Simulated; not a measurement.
# V2Ti2O6, PBE +U: a self-consistent calculation at fixed positions

Program: an electronic-structure code (development build), plane waves with its own PAW datasets. The cell is a known structure type with other elements put in, at an estimated volume. It was generated, and needn't be a real material.

## Input

Lengths are in Å, energies in eV and positions fractional. Keys for the starting density, mixing and convergence are left out.

```yaml
crystal:
  lattice:
    - [5.12780486, 0.0, 0.0]
    - [-2.56390293, 4.44081138, 0.0]
    - [-2.56390293, 1.48026716, 4.72783035]
  atoms:
    - { symbol: V, position: [0.35605, 0.64395, 0.06815] }
    - { symbol: V, position: [0.64395, 0.35605, 0.93185] }
    - { symbol: Ti, position: [0.14676, 0.85324, 0.44028] }
    - { symbol: Ti, position: [0.85324, 0.14676, 0.55972] }
    - { symbol: O, position: [0.56275, 0.77953, 0.73437] }
    - { symbol: O, position: [0.22047, 0.04885, 0.73437] }
    - { symbol: O, position: [0.95115, 0.43725, 0.73437] }
    - { symbol: O, position: [0.43725, 0.22047, 0.26563] }
    - { symbol: O, position: [0.77953, 0.95115, 0.26563] }
    - { symbol: O, position: [0.04885, 0.56275, 0.26563] }
kpoints:
  mp_grid: { grid: [4, 4, 4], shift: [0.0, 0.0, 0.5] }
magnetization:
  spin_polarized: true
scf:
  occupations: { method: cold, width: 0.2987 }
hamiltonian:
  pseudopotentials: { kind: paw }
  xc: pbe
  hubbard:
    projectors: all-electron-ortho-atomic
    sites:
      - { species: Ti, l: d, u_eff: 5.47 }
      - { species: V, l: d, u_eff: 1.11 }
basis:
  ecutwfc: 420
```

## Result

- Free energy: -14228.9133 eV per cell, -1422.8913 eV per atom (its zero depends on the PAW datasets)
- Energy extrapolated to zero smearing: -14228.9133 eV per cell
- Valence electrons: 86
- k-points at the start of the run: 32 (the crystal's symmetry wasn't imposed)
- Spin: collinear
- Total spin moment of the cell: about 0.0 μB

Electrons near each atom are the smooth valence density's integral over a sphere (radii in Å: V 1.40, Ti 1.40, O 0.95). The spheres may overlap, only waves up to 11 Å⁻¹ are summed, and the values aren't ionic charges. The spin moments are the program's own, from other spheres that don't overlap.

| Atom | Electrons | Spin moment, μB |
|---|---|---|
| V 1 | 12.25 | -2.03 |
| V 2 | 12.25 | 2.03 |
| Ti 3 | 11.85 | -0.02 |
| Ti 4 | 11.85 | 0.02 |
| O 5 | 5.79 | 0.00 |
| O 6 | 5.79 | 0.00 |
| O 7 | 5.79 | 0.00 |
| O 8 | 5.79 | 0.00 |
| O 9 | 5.79 | 0.00 |
| O 10 | 5.79 | 0.00 |

Long-wave Fourier components of the smooth valence density, as its integral over the cell times exp(-iG·r), in electrons:

| h k l | d, Å | Re | Im |
|---|---|---|---|
| 0 0 1 | 4.728 | -1.28 | 0.00 |
| 0 1 0 | 4.238 | 0.42 | 0.00 |
| 1 -1 -1 | 4.238 | 0.42 | 0.00 |
| 1 0 0 | 4.238 | 0.42 | 0.00 |
| 1 -1 0 | 3.764 | -12.2 | 0.00 |
| 1 0 -1 | 3.764 | -12.2 | 0.00 |
| 0 1 1 | 3.764 | -12.2 | 0.00 |
| 0 1 -1 | 2.771 | -23.1 | 0.00 |
| 1 -1 -2 | 2.771 | -23.1 | 0.00 |
| 1 0 1 | 2.771 | -23.1 | 0.00 |
| 1 -2 -1 | 2.564 | 15.8 | 0.00 |
| 1 1 0 | 2.564 | 15.8 | 0.00 |
| 2 -1 -1 | 2.564 | 15.8 | 0.00 |
| 1 0 -2 | 2.391 | 0.28 | 0.00 |

This state isn't known to be the ground state.
